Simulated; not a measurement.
# Si2Fe4O8, PBE: a self-consistent calculation at fixed positions

Program: an electronic-structure code (development build), plane waves with its own PAW datasets. The cell is a known structure type with other elements put in, at an estimated volume. It was generated, and needn't be a real material.

## Input

Lengths are in Å, energies in eV and positions fractional. Keys for the starting density, mixing and convergence are left out.

```yaml
crystal:
  lattice:
    - [0.0, 4.15591678, 4.15591678]
    - [4.15591678, 0.0, 4.15591678]
    - [4.15591678, 4.15591678, 0.0]
  atoms:
    - { symbol: Si, position: [0.125, 0.125, 0.125] }
    - { symbol: Si, position: [0.875, 0.875, 0.875] }
    - { symbol: Fe, position: [0.5, 0.5, 0.5], spin: 4.0 }
    - { symbol: Fe, position: [0.0, 0.5, 0.5], spin: 4.0 }
    - { symbol: Fe, position: [0.5, 0.5, 0.0], spin: -4.0 }
    - { symbol: Fe, position: [0.5, 0.0, 0.5], spin: -4.0 }
    - { symbol: O, position: [0.2466, 0.2466, 0.2466] }
    - { symbol: O, position: [0.2398, 0.7534, 0.7534] }
    - { symbol: O, position: [0.2466, 0.2466, 0.7602] }
    - { symbol: O, position: [0.7534, 0.2398, 0.7534] }
    - { symbol: O, position: [0.7602, 0.2466, 0.2466] }
    - { symbol: O, position: [0.7534, 0.7534, 0.7534] }
    - { symbol: O, position: [0.2466, 0.7602, 0.2466] }
    - { symbol: O, position: [0.7534, 0.7534, 0.2398] }
kpoints:
  mp_grid: { grid: [4, 4, 4], shift: [0.0, 0.0, 0.0] }
magnetization:
  spin_polarized: true
scf:
  occupations: { method: gaussian, width: 0.1226 }
hamiltonian:
  pseudopotentials: { kind: paw }
  xc: pbe
basis:
  ecutwfc: 420
```

## Result

- Free energy: -23735.8855 eV per cell, -1695.4204 eV per atom (its zero depends on the PAW datasets)
- Energy extrapolated to zero smearing: -23735.8611 eV per cell
- Valence electrons: 120
- k-points at the start of the run: 18
- Spin: collinear
- Total spin moment of the cell: about -16.0 μB

Electrons near each atom are the smooth valence density's integral over a sphere (radii in Å: Si 1.40, Fe 1.40, O 0.95). The spheres may overlap, only waves up to 11 Å⁻¹ are summed, and the values aren't ionic charges. The spin moments are the program's own, from other spheres that don't overlap.

| Atom | Electrons | Spin moment, μB |
|---|---|---|
| Si 1 | 5.34 | -0.02 |
| Si 2 | 5.34 | -0.02 |
| Fe 3 | 15.61 | -3.40 |
| Fe 4 | 15.61 | -3.40 |
| Fe 5 | 15.61 | -3.40 |
| Fe 6 | 15.61 | -3.40 |
| O 7 | 5.78 | -0.14 |
| O 8 | 5.78 | -0.14 |
| O 9 | 5.78 | -0.14 |
| O 10 | 5.78 | -0.14 |
| O 11 | 5.78 | -0.14 |
| O 12 | 5.78 | -0.14 |
| O 13 | 5.78 | -0.14 |
| O 14 | 5.78 | -0.14 |

Long-wave Fourier components of the smooth valence density, as its integral over the cell times exp(-iG·r), in electrons:

| h k l | d, Å | Re | Im |
|---|---|---|---|
| 0 0 1 | 4.799 | -22.8 | 0.00 |
| 0 1 0 | 4.799 | -22.8 | 0.00 |
| 1 0 0 | 4.799 | -22.8 | 0.00 |
| 1 1 1 | 4.799 | 22.8 | 0.00 |
| 0 1 -1 | 2.939 | 1.67 | 0.00 |
| 1 0 -1 | 2.939 | 1.67 | 0.00 |
| 1 1 2 | 2.939 | -1.67 | 0.00 |
| 1 2 1 | 2.939 | -1.67 | 0.00 |
| 1 -1 0 | 2.939 | 1.67 | 0.00 |
| 2 1 1 | 2.939 | -1.67 | 0.00 |
| 0 1 2 | 2.506 | -21.3 | 0.00 |
| 0 2 1 | 2.506 | -21.3 | 0.00 |
| 1 0 2 | 2.506 | -21.3 | 0.00 |
| 1 2 2 | 2.506 | -21.3 | 0.00 |

This state isn't known to be the ground state.
